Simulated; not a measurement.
# Ba3O6Cr, r2SCAN: a self-consistent calculation at fixed positions

Program: an electronic-structure code (development build), plane waves with its own PAW datasets. The cell is a known structure type with other elements put in, then strained and with its atoms displaced. It was generated, and needn't be a real material.

## Input

Lengths are in Å, energies in eV and positions fractional. Keys for the starting density, mixing and convergence are left out.

```yaml
crystal:
  lattice:
    - [0.047482, 6.098536, 0.016426]
    - [6.211437, 0.047482, 0.005634]
    - [3.125461, 3.061353, -4.250321]
  atoms:
    - { symbol: Ba, position: [0.497436, 0.50376, 0.003415] }
    - { symbol: O, position: [0.222058, 0.219821, 0.555724] }
    - { symbol: O, position: [0.777262, 0.766858, 0.467397] }
    - { symbol: Cr, position: [0.997433, 0.985493, 0.003219] }
    - { symbol: Ba, position: [0.752607, 0.256822, 0.485152] }
    - { symbol: Ba, position: [0.253651, 0.752053, 0.498119] }
    - { symbol: O, position: [0.255089, 0.243932, 0.994251] }
    - { symbol: O, position: [0.240019, 0.763197, 0.994588] }
    - { symbol: O, position: [0.794434, 0.77924, 0.97973] }
    - { symbol: O, position: [0.761087, 0.224667, 0.994972] }
kpoints:
  mp_grid: { grid: [4, 4, 4], shift: [0.5, 0.0, 0.0] }
magnetization:
  spin_polarized: false
scf:
  occupations: { method: fermi_dirac, width: 0.0138 }
  lower_state_search: "off"
hamiltonian:
  pseudopotentials: { kind: paw }
  xc: r2scan
basis:
  ecutwfc: 500
```

## Result

- Free energy: -24693.2427 eV per cell, -2469.3243 eV per atom (its zero depends on the PAW datasets)
- Energy extrapolated to zero smearing: -24693.2424 eV per cell
- Valence electrons: 80
- k-points at the start of the run: 32
- Spin: not polarised

Electrons near each atom are the smooth valence density's integral over a sphere (radii in Å: Ba 1.40, O 0.95, Cr 1.40). The spheres may overlap, only waves up to 11 Å⁻¹ are summed, and the values aren't ionic charges.

| Atom | Electrons |
|---|---|
| Ba 1 | 7.83 |
| O 2 | 5.63 |
| O 3 | 5.62 |
| Cr 4 | 13.86 |
| Ba 5 | 7.29 |
| Ba 6 | 7.30 |
| O 7 | 5.60 |
| O 8 | 5.64 |
| O 9 | 5.62 |
| O 10 | 5.59 |

Long-wave Fourier components of the smooth valence density, as its integral over the cell times exp(-iG·r), in electrons:

| h k l | d, Å | Re | Im |
|---|---|---|---|
| 0 1 0 | 5.024 | 8.93 | 1.16 |
| 0 1 1 | 5.015 | 8.11 | 1.07 |
| 1 0 0 | 4.972 | 8.93 | -0.19 |
| 1 0 1 | 4.947 | 8.28 | -0.18 |
| 1 1 1 | 4.385 | 16.5 | 2.67 |
| 1 -1 0 | 4.318 | 16.4 | -1.57 |
| 0 0 1 | 4.261 | 16.7 | 1.04 |
| 0 2 1 | 3.105 | 11.3 | 0.89 |
| 1 1 0 | 3.064 | 11.6 | 2.59 |
| 2 0 1 | 3.049 | 11.0 | 1.41 |
| 1 1 2 | 3.048 | 10.9 | 3.22 |
| 1 -1 -1 | 3.037 | 11.0 | -1.70 |
| 1 -1 1 | 3.029 | 11.0 | 0.67 |
| 1 2 1 | 2.650 | 6.02 | 2.41 |

This state isn't known to be the ground state.
